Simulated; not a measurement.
# CuNi, RPBE: a self-consistent calculation at fixed positions

Program: an electronic-structure code (development build), plane waves with its own PAW datasets. The cell is a known structure type with other elements put in, at an estimated volume. It was generated, and needn't be a real material.

## Input

Lengths are in Å, energies in eV and positions fractional. Keys for the starting density, mixing and convergence are left out.

```yaml
crystal:
  lattice:
    - [2.87128135, 0.0, 0.0]
    - [0.0, 2.87128135, 0.0]
    - [0.0, 0.0, 2.87128135]
  atoms:
    - { symbol: Cu, position: [0.0, 0.0, 0.0] }
    - { symbol: Ni, position: [0.5, 0.5, 0.5] }
kpoints:
  mp_grid: { grid: [6, 6, 6], shift: [0.5, 0.5, 0.5] }
magnetization:
  spin_polarized: false
scf:
  occupations: { method: gaussian, width: 0.029 }
  lower_state_search: "off"
hamiltonian:
  pseudopotentials: { kind: paw }
  xc: rpbe
basis:
  ecutwfc: 420
```

## Result

- Free energy: -12474.9122 eV per cell, -6237.4561 eV per atom (its zero depends on the PAW datasets)
- Energy extrapolated to zero smearing: -12474.9101 eV per cell
- Valence electrons: 37
- k-points at the start of the run: 10
- Spin: not polarised

Electrons near each atom are the smooth valence density's integral over a sphere (radii in Å: Cu 1.40, Ni 1.38). The spheres may overlap, only waves up to 11 Å⁻¹ are summed, and the values aren't ionic charges.

| Atom | Electrons |
|---|---|
| Cu 1 | 18.64 |
| Ni 2 | 17.56 |

Long-wave Fourier components of the smooth valence density, as the integral over the cell of the density times exp(-iG·r), in electrons:

| h k l | d, Å | Re | Im |
|---|---|---|---|
| 0 0 1 | 2.871 | 0.94 | 0.00 |
| 0 1 0 | 2.871 | 0.94 | 0.00 |
| 1 0 0 | 2.871 | 0.94 | 0.00 |
| 0 1 1 | 2.030 | 22.1 | 0.00 |
| 0 1 -1 | 2.030 | 22.1 | 0.00 |
| 1 0 1 | 2.030 | 22.1 | 0.00 |
| 1 0 -1 | 2.030 | 22.1 | 0.00 |
| 1 1 0 | 2.030 | 22.1 | 0.00 |
| 1 -1 0 | 2.030 | 22.1 | 0.00 |
| 1 1 1 | 1.658 | 0.79 | 0.00 |
| 1 1 -1 | 1.658 | 0.79 | 0.00 |
| 1 -1 1 | 1.658 | 0.79 | 0.00 |
| 1 -1 -1 | 1.658 | 0.79 | 0.00 |
| 0 0 2 | 1.436 | 15.6 | 0.00 |

This state isn't known to be the ground state. Spin polarisation was switched off, and a magnetic state may lie much lower.
